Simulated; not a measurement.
# Li6Ag4Ge6, a composed functional: a self-consistent calculation at fixed positions

Program: an electronic-structure code (development build), plane waves with its own PAW datasets. The cell is a slab in vacuum. It was generated, and needn't be a real material.

## Input

Lengths are in Å, energies in eV and positions fractional. Keys for the starting density, mixing and convergence are left out.

```yaml
crystal:
  lattice:
    - [8.940827, 0.0, 0.0]
    - [-0.065414, -6.211045, 0.0]
    - [0.0, 0.0, 14.141886]
  atoms:
    - { symbol: Li, position: [0.626113, 0.278642, 0.093804] }
    - { symbol: Li, position: [0.107592, 0.726067, 0.071651] }
    - { symbol: Ag, position: [0.888643, 0.997066, 0.057313] }
    - { symbol: Ag, position: [0.086735, 0.468106, 0.229467] }
    - { symbol: Ag, position: [0.400146, 0.000926, 0.075035] }
    - { symbol: Ag, position: [0.608428, 0.528165, 0.236663] }
    - { symbol: Ge, position: [0.833757, 0.214883, 0.21738] }
    - { symbol: Ge, position: [0.874224, 0.734851, 0.248124] }
    - { symbol: Ge, position: [0.349991, 0.763642, 0.228152] }
    - { symbol: Ge, position: [0.369116, 0.196513, 0.229319] }
    - { symbol: Li, position: [0.871501, 0.48543, 0.071004] }
    - { symbol: Li, position: [0.127603, 0.970077, 0.250328] }
    - { symbol: Li, position: [0.368544, 0.517469, 0.091059] }
    - { symbol: Li, position: [0.61314, 0.006941, 0.257985] }
    - { symbol: Ge, position: [0.116819, 0.217501, 0.091957] }
    - { symbol: Ge, position: [0.662022, 0.771225, 0.080351] }
kpoints:
  mp_grid: { grid: [2, 3, 1], shift: [0.0, 0.0, 0.0] }
magnetization:
  spin_polarized: false
scf:
  occupations: { method: gaussian, width: 0.1345 }
  lower_state_search: "off"
hamiltonian:
  pseudopotentials: { kind: paw }
  xc: { exchange: { rpw86: 0.86, pbe: 0.14 }, correlation: lda }
basis:
  ecutwfc: 420
```

## Result

- Free energy: -58129.9801 eV per cell, -3633.1238 eV per atom (its zero depends on the PAW datasets)
- Energy extrapolated to zero smearing: -58129.9454 eV per cell
- Valence electrons: 178
- k-points at the start of the run: 4
- Spin: not polarised

Electrons near each atom are the smooth valence density's integral over a sphere (radii in Å: Li 1.40, Ag 1.40, Ge 1.40). The spheres may overlap, only waves up to 11 Å⁻¹ are summed, and the values aren't ionic charges.

| Atom | Electrons |
|---|---|
| Li 1 | 2.76 |
| Li 2 | 2.60 |
| Ag 3 | 18.22 |
| Ag 4 | 18.16 |
| Ag 5 | 18.15 |
| Ag 6 | 18.10 |
| Ge 7 | 12.87 |
| Ge 8 | 12.78 |
| Ge 9 | 12.89 |
| Ge 10 | 12.89 |
| Li 11 | 2.71 |
| Li 12 | 2.80 |
| Li 13 | 2.66 |
| Li 14 | 2.73 |
| Ge 15 | 12.91 |
| Ge 16 | 12.88 |

Long-wave Fourier components of the smooth valence density, as its integral over the cell times exp(-iG·r), in electrons:

| h k l | d, Å | Re | Im |
|---|---|---|---|
| 0 0 1 | 14.142 | 77.9 | -132 |
| 1 0 0 | 8.940 | 2.74 | 5.96 |
| 1 0 1 | 7.557 | 4.80 | 3.18 |
| 1 0 -1 | 7.557 | 0.45 | 3.66 |
| 0 0 2 | 7.071 | -48.3 | -76.8 |
| 0 1 0 | 6.211 | 10.8 | 1.30 |
| 0 1 1 | 5.687 | 27.3 | 7.15 |
| 0 1 -1 | 5.687 | 26.8 | -9.85 |
| 1 0 2 | 5.546 | 2.17 | 2.41 |
| 1 0 -2 | 5.546 | 3.26 | 2.99 |
| 1 -1 0 | 5.126 | 11.2 | 9.47 |
| 1 1 0 | 5.076 | -18.9 | -16.7 |
| 1 -1 1 | 4.819 | 13.0 | 9.50 |
| 1 -1 -1 | 4.819 | 8.30 | 15.3 |

This state isn't known to be the ground state.
